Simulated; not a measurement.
# F12Br2Pt2, r2SCAN: a self-consistent calculation at fixed positions

Program: an electronic-structure code (development build), plane waves with its own PAW datasets. The cell is a known structure type with other elements put in, then strained and with its atoms displaced. It was generated, and needn't be a real material.

## Input

Lengths are in Å, energies in eV and positions fractional. Keys for the starting density, mixing and convergence are left out.

```yaml
crystal:
  lattice:
    - [5.101098, 0.041688, -0.017831]
    - [0.044879, 5.518988, -0.002144]
    - [-1.654997, -0.016448, 8.156423]
  atoms:
    - { symbol: F, position: [0.374535, 0.045267, 0.287815] }
    - { symbol: F, position: [0.633141, 0.56746, 0.725909] }
    - { symbol: F, position: [0.786716, 0.89184, 0.433442] }
    - { symbol: F, position: [0.209638, 0.372237, 0.571129] }
    - { symbol: F, position: [0.731548, 0.452964, 0.368559] }
    - { symbol: F, position: [0.262635, 0.963402, 0.619549] }
    - { symbol: F, position: [0.276754, 0.025422, 0.959481] }
    - { symbol: F, position: [0.699778, 0.522168, 0.033291] }
    - { symbol: F, position: [0.164952, 0.416024, 0.924711] }
    - { symbol: F, position: [0.840299, 0.919014, 0.093109] }
    - { symbol: Br, position: [0.440261, 0.269366, 0.666988] }
    - { symbol: Br, position: [0.549338, 0.73858, 0.334276] }
    - { symbol: Pt, position: [0.228842, 0.228674, 0.093927] }
    - { symbol: Pt, position: [0.723844, 0.763477, 0.917215] }
    - { symbol: F, position: [0.246358, 0.563946, 0.23462] }
    - { symbol: F, position: [0.773833, 0.047012, 0.782343] }
kpoints:
  mp_grid: { grid: [4, 3, 3], shift: [0.5, 0.5, 0.0] }
magnetization:
  spin_polarized: false
scf:
  occupations: { method: fermi_dirac, width: 0.0153 }
  lower_state_search: "off"
hamiltonian:
  pseudopotentials: { kind: paw }
  xc: r2scan
basis:
  ecutwfc: 500
```

## Result

- Free energy: -40348.8610 eV per cell, -2521.8038 eV per atom (its zero depends on the PAW datasets)
- Energy extrapolated to zero smearing: -40348.8546 eV per cell
- Valence electrons: 134
- k-points at the start of the run: 18
- Spin: not polarised

Electrons near each atom are the smooth valence density's integral over a sphere (radii in Å: F 0.96, Br 1.40, Pt 1.40). The spheres may overlap, only waves up to 11 Å⁻¹ are summed, and the values aren't ionic charges.

| Atom | Electrons |
|---|---|
| F 1 | 6.82 |
| F 2 | 6.81 |
| F 3 | 6.89 |
| F 4 | 7.10 |
| F 5 | 6.71 |
| F 6 | 6.66 |
| F 7 | 7.01 |
| F 8 | 6.94 |
| F 9 | 6.88 |
| F 10 | 6.90 |
| Br 11 | 8.74 |
| Br 12 | 7.99 |
| Pt 13 | 18.45 |
| Pt 14 | 18.56 |
| F 15 | 6.76 |
| F 16 | 6.74 |

Long-wave Fourier components of the smooth valence density, as its integral over the cell times exp(-iG·r), in electrons:

| h k l | d, Å | Re | Im |
|---|---|---|---|
| 0 0 1 | 8.151 | 24.6 | -1.48 |
| 0 1 0 | 5.518 | 3.68 | 0.42 |
| 1 0 0 | 4.995 | -11.5 | -0.45 |
| 1 0 -1 | 4.704 | 17.8 | 2.34 |
| 0 1 -1 | 4.571 | 4.13 | -1.15 |
| 0 1 1 | 4.568 | -0.72 | 2.44 |
| 0 0 2 | 4.075 | 9.67 | 1.10 |
| 1 0 1 | 3.920 | -4.60 | 0.07 |
| 1 1 0 | 3.733 | -34.9 | -7.70 |
| 1 -1 0 | 3.675 | 39.0 | 1.47 |
| 1 1 -1 | 3.607 | -17.6 | -5.40 |
| 1 -1 -1 | 3.553 | 21.4 | -1.65 |
| 1 0 -2 | 3.526 | 41.0 | 4.19 |
| 0 1 -2 | 3.279 | 22.0 | 1.03 |

This state isn't known to be the ground state.
